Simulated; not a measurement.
# Ti2Al4, a composed functional: a self-consistent calculation at fixed positions

Program: an electronic-structure code (development build), plane waves with its own PAW datasets. The cell is a known structure type with other elements put in, then strained and with its atoms displaced. It was generated, and needn't be a real material.

## Input

Lengths are in Å, energies in eV and positions fractional. Keys for the starting density, mixing and convergence are left out.

```yaml
crystal:
  lattice:
    - [-0.024538, 3.509493, 3.643852]
    - [3.723911, -0.066907, 3.686222]
    - [3.657131, 3.485083, -0.000127]
  atoms:
    - { symbol: Ti, position: [0.98453, 0.005266, 0.988] }
    - { symbol: Ti, position: [0.257192, 0.235736, 0.292581] }
    - { symbol: Al, position: [0.640655, 0.616406, 0.610714] }
    - { symbol: Al, position: [0.131195, 0.621093, 0.644475] }
    - { symbol: Al, position: [0.630551, 0.604537, 0.153561] }
    - { symbol: Al, position: [0.593848, 0.115707, 0.639232] }
kpoints:
  mp_grid: { grid: [4, 4, 4], shift: [0.0, 0.0, 0.0] }
magnetization:
  spin_polarized: false
scf:
  occupations: { method: fermi_dirac }
  lower_state_search: "off"
hamiltonian:
  pseudopotentials: { kind: paw }
  xc:
    exchange: { pbe: { weight: 1.0, kappa: 1.234, mu: 0.2354 } }
    correlation: lda
basis:
  ecutwfc: 420
```

## Result

- Free energy: -7283.2294 eV per cell, -1213.8716 eV per atom (its zero depends on the PAW datasets)
- Energy extrapolated to zero smearing: -7283.1840 eV per cell
- Valence electrons: 36
- k-points at the start of the run: 36
- Spin: not polarised

Electrons near each atom are the smooth valence density's integral over a sphere (radii in Å: Ti 1.40, Al 1.40). The spheres may overlap, only waves up to 11 Å⁻¹ are summed, and the values aren't ionic charges.

| Atom | Electrons |
|---|---|
| Ti 1 | 10.79 |
| Ti 2 | 10.83 |
| Al 3 | 2.53 |
| Al 4 | 2.46 |
| Al 5 | 2.50 |
| Al 6 | 2.48 |

Long-wave Fourier components of the smooth valence density, as its integral over the cell times exp(-iG·r), in electrons:

| h k l | d, Å | Re | Im |
|---|---|---|---|
| 0 1 0 | 4.260 | 7.89 | -7.66 |
| 1 0 0 | 4.195 | 6.63 | -6.41 |
| 0 0 1 | 4.157 | 4.64 | -6.21 |
| 1 1 1 | 4.155 | 9.05 | 8.37 |
| 0 1 1 | 3.702 | 0.28 | 1.92 |
| 1 1 0 | 3.665 | -0.22 | 0.14 |
| 1 0 1 | 3.530 | 0.79 | 4.00 |
| 1 2 1 | 2.619 | 12.9 | -0.31 |
| 1 0 -1 | 2.590 | 12.6 | 1.51 |
| 1 -1 0 | 2.587 | 12.7 | -0.13 |
| 0 1 -1 | 2.557 | 12.2 | 1.44 |
| 2 1 1 | 2.528 | 12.1 | -0.10 |
| 1 1 2 | 2.523 | 11.6 | -1.61 |
| 0 2 1 | 2.246 | 6.00 | 5.58 |

This state isn't known to be the ground state.
